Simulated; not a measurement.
# Ag4Lu, PBE: a self-consistent calculation at fixed positions

Program: an electronic-structure code (development build), plane waves with its own PAW datasets. The cell is strained, with displaced atoms. It was generated, and needn't be a real material.

## Input

Lengths are in Å, energies in eV and positions fractional. Keys for the starting density, mixing and convergence are left out.

```yaml
crystal:
  lattice:
    - [-0.019135, 0.002189, 4.246909]
    - [3.261115, -3.135353, 2.106352]
    - [3.404753, 3.259856, -2.137045]
  atoms:
    - { symbol: Ag, position: [0.397642, 0.772116, 0.589735] }
    - { symbol: Ag, position: [0.200563, 0.390121, 0.81142] }
    - { symbol: Ag, position: [0.592922, 0.202406, 0.405937] }
    - { symbol: Ag, position: [0.784513, 0.611133, 0.191626] }
    - { symbol: Lu, position: [0.990725, 0.015912, 0.004136] }
kpoints:
  mp_grid: { grid: [5, 4, 4], shift: [0.5, 0.0, 0.0] }
magnetization:
  spin_polarized: false
scf:
  occupations: { method: fermi_dirac, width: 0.0619 }
  lower_state_search: "off"
hamiltonian:
  pseudopotentials: { kind: paw }
  xc: pbe
basis:
  ecutwfc: 420
```

## Result

- Free energy: -45095.4443 eV per cell, -9019.0889 eV per atom (its zero depends on the PAW datasets)
- Energy extrapolated to zero smearing: -45095.4313 eV per cell
- Valence electrons: 101
- k-points at the start of the run: 42
- Spin: not polarised

Electrons near each atom are the smooth valence density's integral over a sphere (radii in Å: Ag 1.40, Lu 1.40). The spheres may overlap, only waves up to 11 Å⁻¹ are summed, and the values aren't ionic charges.

| Atom | Electrons |
|---|---|
| Ag 1 | 18.15 |
| Ag 2 | 18.17 |
| Ag 3 | 18.16 |
| Ag 4 | 18.17 |
| Lu 5 | 22.95 |

Long-wave Fourier components of the smooth valence density, as its integral over the cell times exp(-iG·r), in electrons:

| h k l | d, Å | Re | Im |
|---|---|---|---|
| 0 0 1 | 4.704 | 5.96 | -1.02 |
| 0 1 0 | 4.528 | 3.25 | -1.42 |
| 1 0 -1 | 3.596 | 6.59 | 0.48 |
| 1 1 0 | 3.566 | 6.47 | -0.60 |
| 1 0 0 | 3.540 | 3.01 | 0.75 |
| 1 1 -1 | 3.535 | 2.15 | -2.17 |
| 0 1 1 | 3.331 | 7.18 | -4.22 |
| 0 1 -1 | 3.197 | 3.75 | -0.84 |
| 1 0 -2 | 2.460 | 1.14 | 0.47 |
| 1 1 1 | 2.442 | 1.17 | -1.13 |
| 1 1 -2 | 2.413 | 56.1 | 3.14 |
| 1 -1 -1 | 2.410 | 55.7 | 2.65 |
| 1 0 1 | 2.406 | 56.1 | 2.15 |
| 1 2 0 | 2.390 | 55.0 | 2.56 |

This state isn't known to be the ground state.
